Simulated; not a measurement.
# B6Si, a composed functional: a self-consistent calculation at fixed positions

Program: an electronic-structure code (development build), plane waves with its own PAW datasets. The cell is a crystal's, with a point defect. It was generated, and needn't be a real material.

## Input

Lengths are in Å, energies in eV and positions fractional. Keys for the starting density, mixing and convergence are left out.

```yaml
crystal:
  lattice:
    - [4.092796, 0.002462, -0.000833]
    - [0.002462, 4.094257, 0.001375]
    - [-0.000833, 0.001375, 4.094987]
  atoms:
    - { symbol: B, position: [0.205901, 0.493414, 0.500142] }
    - { symbol: B, position: [0.502413, 0.221702, 0.505088] }
    - { symbol: B, position: [0.812263, 0.493858, 0.48737] }
    - { symbol: Si, position: [0.512851, 0.790032, 0.506312] }
    - { symbol: B, position: [0.491281, 0.503751, 0.208609] }
    - { symbol: B, position: [0.509407, 0.493827, 0.791528] }
    - { symbol: B, position: [0.002894, 0.004134, 0.001216] }
kpoints:
  mp_grid: { grid: [5, 5, 5], shift: [0.0, 0.0, 0.0] }
magnetization:
  spin_polarized: false
scf:
  occupations: { method: fermi_dirac, width: 0.0284 }
  lower_state_search: "off"
hamiltonian:
  pseudopotentials: { kind: paw }
  xc:
    exchange: { pbe: { weight: 1.0, kappa: 0.709, mu: 0.1652 } }
    correlation: { pbe: { weight: 1.0, beta: 0.0886 } }
basis:
  ecutwfc: 420
```

## Result

- Free energy: -1533.2379 eV per cell, -219.0340 eV per atom (its zero depends on the PAW datasets)
- Energy extrapolated to zero smearing: -1533.2379 eV per cell
- Valence electrons: 22
- k-points at the start of the run: 63
- Spin: not polarised

Electrons near each atom are the smooth valence density's integral over a sphere (radii in Å: B 1.15, Si 1.40). The spheres may overlap, only waves up to 11 Å⁻¹ are summed, and the values aren't ionic charges.

| Atom | Electrons |
|---|---|
| B 1 | 3.92 |
| B 2 | 3.99 |
| B 3 | 3.81 |
| Si 4 | 5.77 |
| B 5 | 3.84 |
| B 6 | 3.86 |
| B 7 | 1.82 |

Long-wave Fourier components of the smooth valence density, as its integral over the cell times exp(-iG·r), in electrons:

| h k l | d, Å | Re | Im |
|---|---|---|---|
| 0 0 1 | 4.095 | -5.43 | -0.02 |
| 0 1 0 | 4.094 | -5.61 | -0.22 |
| 1 0 0 | 4.093 | -5.17 | 0.09 |
| 0 1 1 | 2.896 | 2.69 | 0.54 |
| 1 1 0 | 2.896 | 2.35 | 0.36 |
| 1 0 -1 | 2.895 | 1.95 | 0.08 |
| 0 1 -1 | 2.894 | 2.53 | 0.31 |
| 1 0 1 | 2.894 | 1.84 | -0.20 |
| 1 -1 0 | 2.893 | 2.47 | -0.25 |
| 1 1 1 | 2.365 | 1.92 | -0.49 |
| 1 1 -1 | 2.364 | 2.00 | -0.52 |
| 1 -1 -1 | 2.364 | 1.78 | 0.34 |
| 1 -1 1 | 2.362 | 2.00 | 0.39 |
| 0 0 2 | 2.047 | 1.41 | 0.05 |

This state isn't known to be the ground state.
